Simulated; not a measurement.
# SeRu3B2, LDA with spin-orbit coupling: a self-consistent calculation at fixed positions

Program: an electronic-structure code (development build), plane waves with its own PAW datasets. The cell is a known structure type with other elements put in, then strained and with its atoms displaced. It was generated, and needn't be a real material.

## Input

Lengths are in Å, energies in eV and positions fractional. Keys for the starting density, mixing and convergence are left out.

```yaml
crystal:
  lattice:
    - [5.444154, -0.01785, 0.050731]
    - [-2.737536, 4.787412, -0.046468]
    - [0.027789, -0.013348, 3.020244]
  atoms:
    - { symbol: Se, position: [0.00622, 0.006851, 0.021815] }
    - { symbol: Ru, position: [0.496163, 0.006092, 0.498904], spin: 2, spin_axis: [0.0092, -0.00442, 0.99995] }
    - { symbol: Ru, position: [0.491874, 0.501936, 0.497378], spin: 2, spin_axis: [0.0092, -0.00442, 0.99995] }
    - { symbol: Ru, position: [0.010443, 0.503521, 0.490257], spin: 2, spin_axis: [0.0092, -0.00442, 0.99995] }
    - { symbol: B, position: [0.33426, 0.680646, 0.00062] }
    - { symbol: B, position: [0.658242, 0.304286, 0.027563] }
kpoints:
  mp_grid: { grid: [4, 4, 6], shift: [0.0, 0.0, 0.5] }
magnetization:
  noncollinear: true
  spin_orbit: true
scf:
  occupations: { method: fermi_dirac }
hamiltonian:
  pseudopotentials: { kind: paw_fr }
  xc: lda
basis:
  ecutwfc: 420
```

## Result

- Free energy: -22959.8571 eV per cell, -3826.6428 eV per atom (its zero depends on the PAW datasets)
- Energy extrapolated to zero smearing: -22959.7485 eV per cell
- Valence electrons: 70
- k-points at the start of the run: 96
- Spin: spinor wavefunctions, with every site's spin moment under 0.01 μB

Electrons near each atom are the smooth valence density's integral over a sphere (radii in Å: Se 1.40, Ru 1.40, B 1.15). The spheres may overlap, only waves up to 11 Å⁻¹ are summed, and the values aren't ionic charges.

| Atom | Electrons |
|---|---|
| Se 1 | 14.62 |
| Ru 2 | 15.57 |
| Ru 3 | 15.34 |
| Ru 4 | 15.43 |
| B 5 | 3.19 |
| B 6 | 3.14 |

Long-wave Fourier components of the smooth valence density, as its integral over the cell times exp(-iG·r), in electrons:

| h k l | d, Å | Re | Im |
|---|---|---|---|
| 0 1 0 | 4.778 | -1.19 | -0.70 |
| 1 -1 0 | 4.743 | -2.07 | 0.70 |
| 1 0 0 | 4.717 | -1.80 | -2.39 |
| 0 0 1 | 3.020 | -15.5 | -2.58 |
| 1 -2 0 | 2.757 | 3.62 | -1.48 |
| 1 1 0 | 2.742 | 3.57 | 0.62 |
| 2 -1 0 | 2.722 | 3.69 | 0.36 |
| 1 -1 1 | 2.571 | 16.4 | -1.05 |
| 0 1 -1 | 2.563 | 17.1 | 0.28 |
| 1 0 1 | 2.557 | 16.7 | -0.77 |
| 0 1 1 | 2.543 | 16.6 | -1.04 |
| 1 0 -1 | 2.530 | 16.4 | 2.23 |
| 1 -1 -1 | 2.524 | 16.4 | 0.47 |
| 0 2 0 | 2.389 | 30.3 | -2.05 |

This state isn't known to be the ground state.
